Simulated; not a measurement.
# Ge2SiLi4, r2SCAN: a self-consistent calculation at fixed positions

Program: an electronic-structure code (development build), plane waves with its own PAW datasets. The cell is a known structure type with other elements put in, at an estimated volume. It was generated, and needn't be a real material.

## Input

Lengths are in Å, energies in eV and positions fractional. Keys for the starting density, mixing and convergence are left out.

```yaml
crystal:
  lattice:
    - [4.667662, 0.0, 0.0]
    - [-2.333831, 4.042321, 0.0]
    - [-2.333831, 1.34744, 6.390468]
  atoms:
    - { symbol: Ge, position: [0.40695, 0.59305, 0.22085] }
    - { symbol: Ge, position: [0.26645, 0.73355, 0.79935] }
    - { symbol: Si, position: [0.1244, 0.8756, 0.3732] }
    - { symbol: Li, position: [0.836, 0.164, 0.508] }
    - { symbol: Li, position: [0.7006, 0.2994, 0.1018] }
    - { symbol: Li, position: [0.9967, 0.0033, 0.9901] }
    - { symbol: Li, position: [0.541, 0.459, 0.623] }
kpoints:
  mp_grid: { grid: [5, 5, 3], shift: [0.0, 0.0, 0.5] }
magnetization:
  spin_polarized: false
scf:
  occupations: { method: fermi_dirac }
  lower_state_search: "off"
hamiltonian:
  pseudopotentials: { kind: paw }
  xc: r2scan
basis:
  ecutwfc: 500
```

## Result

- Free energy: -10066.1328 eV per cell, -1438.0190 eV per atom (its zero depends on the PAW datasets)
- Energy extrapolated to zero smearing: -10066.1090 eV per cell
- Valence electrons: 44
- k-points at the start of the run: 24
- Spin: not polarised

Electrons near each atom are the smooth valence density's integral over a sphere (radii in Å: Ge 1.40, Si 1.40, Li 1.40). The spheres may overlap, only waves up to 11 Å⁻¹ are summed, and the values aren't ionic charges.

| Atom | Electrons |
|---|---|
| Ge 1 | 12.81 |
| Ge 2 | 12.77 |
| Si 3 | 3.04 |
| Li 4 | 2.56 |
| Li 5 | 2.57 |
| Li 6 | 2.70 |
| Li 7 | 2.65 |

Long-wave Fourier components of the smooth valence density, as its integral over the cell times exp(-iG·r), in electrons:

| h k l | d, Å | Re | Im |
|---|---|---|---|
| 0 0 1 | 6.391 | 4.30 | -1.94 |
| 1 0 0 | 3.955 | -8.50 | -14.1 |
| 1 -1 -1 | 3.955 | -8.50 | 14.1 |
| 0 1 0 | 3.955 | -8.50 | 14.1 |
| 1 -1 0 | 3.725 | -5.11 | 10.1 |
| 0 1 1 | 3.725 | -5.10 | 10.1 |
| 1 0 -1 | 3.725 | -5.10 | -10.1 |
| 0 0 2 | 3.195 | -13.3 | -0.12 |
| 0 1 -1 | 3.090 | 3.46 | -1.84 |
| 1 0 1 | 3.090 | 3.46 | 1.84 |
| 1 -1 -2 | 3.090 | 3.47 | -1.84 |
| 0 1 2 | 2.782 | 4.14 | -9.16 |
| 1 0 -2 | 2.782 | 4.14 | 9.16 |
| 1 -1 1 | 2.782 | 4.13 | -9.17 |

This state isn't known to be the ground state.
